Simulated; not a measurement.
# Rh5As4Yb, r2SCAN: a self-consistent calculation at fixed positions

Program: an electronic-structure code (development build), plane waves with its own PAW datasets. The cell is a crystal's, with a point defect. It was generated, and needn't be a real material.

## Input

Lengths are in Å, energies in eV and positions fractional. Keys for the starting density, mixing and convergence are left out.

```yaml
crystal:
  lattice:
    - [7.177746, -0.000135, 0.000344]
    - [-3.58899, 6.216738, -0.000268]
    - [0.000179, -5.8e-05, 3.739471]
  atoms:
    - { symbol: Rh, position: [0.201611, 0.795184, 0.4728] }
    - { symbol: Rh, position: [0.574397, 0.775202, 0.580313] }
    - { symbol: Rh, position: [0.207678, 0.387185, 0.514096] }
    - { symbol: As, position: [0.79414, 0.177887, 0.523439] }
    - { symbol: As, position: [0.388094, 0.17356, 0.481628] }
    - { symbol: As, position: [0.814137, 0.604672, 0.464148] }
    - { symbol: As, position: [0.347816, 0.674667, 0.973141] }
    - { symbol: Yb, position: [0.026141, 0.00757, 0.026855] }
    - { symbol: Rh, position: [0.522573, 0.48055, 0.989163] }
    - { symbol: Rh, position: [0.513914, 0.042686, 0.985554] }
kpoints:
  mp_grid: { grid: [3, 3, 5], shift: [0.0, 0.0, 0.0] }
magnetization:
  spin_polarized: false
scf:
  occupations: { method: fermi_dirac }
  lower_state_search: standard
hamiltonian:
  pseudopotentials: { kind: paw }
  xc: r2scan
basis:
  ecutwfc: 500
```

## Result

- Free energy: -65344.4017 eV per cell, -6534.4402 eV per atom (its zero depends on the PAW datasets)
- Energy extrapolated to zero smearing: -65344.2701 eV per cell
- Valence electrons: 169
- k-points at the start of the run: 23
- Spin: not polarised

Electrons near each atom are the smooth valence density's integral over a sphere (radii in Å: Rh 1.40, As 1.40, Yb 1.40). The spheres may overlap, only waves up to 11 Å⁻¹ are summed, and the values aren't ionic charges.

| Atom | Electrons |
|---|---|
| Rh 1 | 16.63 |
| Rh 2 | 16.96 |
| Rh 3 | 16.48 |
| As 4 | 14.20 |
| As 5 | 14.60 |
| As 6 | 14.18 |
| As 7 | 15.42 |
| Yb 8 | 22.09 |
| Rh 9 | 16.56 |
| Rh 10 | 16.68 |

Long-wave Fourier components of the smooth valence density, as its integral over the cell times exp(-iG·r), in electrons:

| h k l | d, Å | Re | Im |
|---|---|---|---|
| 0 1 0 | 6.217 | 11.5 | 8.90 |
| 1 -1 0 | 6.216 | 9.69 | 5.26 |
| 1 0 0 | 6.216 | -22.8 | -16.7 |
| 0 0 1 | 3.740 | -15.1 | 3.72 |
| 1 -2 0 | 3.589 | -10.1 | -1.02 |
| 1 1 0 | 3.589 | 15.3 | -3.55 |
| 2 -1 0 | 3.589 | 15.9 | -4.73 |
| 1 -1 1 | 3.204 | 2.65 | -0.33 |
| 0 1 -1 | 3.204 | 16.8 | 5.09 |
| 1 0 1 | 3.204 | -10.9 | -14.6 |
| 0 1 1 | 3.204 | 11.7 | 1.25 |
| 1 0 -1 | 3.204 | -5.43 | 6.33 |
| 1 -1 -1 | 3.204 | 29.1 | 4.11 |
| 0 2 0 | 3.108 | 3.15 | -18.9 |

This state isn't known to be the ground state.
